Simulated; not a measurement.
# Sn2Ca6H4, PBE: a self-consistent calculation at fixed positions

Program: an electronic-structure code (development build), plane waves with its own PAW datasets. The cell is strained, with displaced atoms. It was generated, and needn't be a real material.

## Input

Lengths are in Å, energies in eV and positions fractional. Keys for the starting density, mixing and convergence are left out.

```yaml
crystal:
  lattice:
    - [4.704507, 5.892691, -0.059096]
    - [4.401546, -5.656472, -0.089304]
    - [0.087373, -0.013867, -5.220764]
  atoms:
    - { symbol: Sn, position: [0.656116, 0.317012, 0.723432] }
    - { symbol: Sn, position: [0.315597, 0.654535, 0.233037] }
    - { symbol: Ca, position: [0.128321, 0.930659, 0.75634] }
    - { symbol: Ca, position: [0.907592, 0.045327, 0.269493] }
    - { symbol: Ca, position: [0.572478, 0.780618, 0.669646] }
    - { symbol: Ca, position: [0.386491, 0.24221, 0.264986] }
    - { symbol: Ca, position: [0.790186, 0.605253, 0.249611] }
    - { symbol: Ca, position: [0.169925, 0.415788, 0.746486] }
    - { symbol: H, position: [0.171641, 0.151002, 0.995164] }
    - { symbol: H, position: [0.83983, 0.839673, 0.484772] }
    - { symbol: H, position: [0.844524, 0.857637, 0.978408] }
    - { symbol: H, position: [0.148625, 0.133456, 0.468185] }
kpoints:
  mp_grid: { grid: [3, 3, 4], shift: [0.0, 0.0, 0.5] }
magnetization:
  spin_polarized: false
scf:
  occupations: { method: fermi_dirac }
  lower_state_search: "off"
hamiltonian:
  pseudopotentials: { kind: paw }
  xc: pbe
basis:
  ecutwfc: 420
```

## Result

- Free energy: -23018.1780 eV per cell, -1918.1815 eV per atom (its zero depends on the PAW datasets)
- Energy extrapolated to zero smearing: -23018.1677 eV per cell
- Valence electrons: 92
- k-points at the start of the run: 18
- Spin: not polarised

Electrons near each atom are the smooth valence density's integral over a sphere (radii in Å: Sn 1.40, Ca 1.40, H 0.66). The spheres may overlap, only waves up to 11 Å⁻¹ are summed, and the values aren't ionic charges.

| Atom | Electrons |
|---|---|
| Sn 1 | 12.22 |
| Sn 2 | 12.30 |
| Ca 3 | 8.50 |
| Ca 4 | 8.64 |
| Ca 5 | 8.44 |
| Ca 6 | 8.51 |
| Ca 7 | 8.48 |
| Ca 8 | 8.43 |
| H 9 | 0.71 |
| H 10 | 0.75 |
| H 11 | 0.68 |
| H 12 | 0.73 |

Long-wave Fourier components of the smooth valence density, as its integral over the cell times exp(-iG·r), in electrons:

| h k l | d, Å | Re | Im |
|---|---|---|---|
| 1 0 0 | 7.330 | -4.81 | -3.66 |
| 0 1 0 | 6.967 | -5.98 | 0.94 |
| 1 -1 0 | 5.769 | 9.65 | 0.45 |
| 0 0 1 | 5.219 | -6.00 | -1.18 |
| 1 1 0 | 4.546 | 12.5 | 2.09 |
| 1 0 1 | 4.298 | -0.22 | -5.46 |
| 0 1 1 | 4.237 | 6.78 | 1.68 |
| 1 0 -1 | 4.207 | 7.10 | -2.93 |
| 0 1 -1 | 4.119 | -8.61 | -1.41 |
| 1 -1 -1 | 3.883 | -5.67 | 6.02 |
| 1 -1 1 | 3.857 | 2.91 | -8.65 |
| 2 0 0 | 3.665 | -13.6 | -3.32 |
| 2 -1 0 | 3.610 | 20.0 | 2.63 |
| 1 1 1 | 3.486 | 7.14 | 2.09 |

This state isn't known to be the ground state.
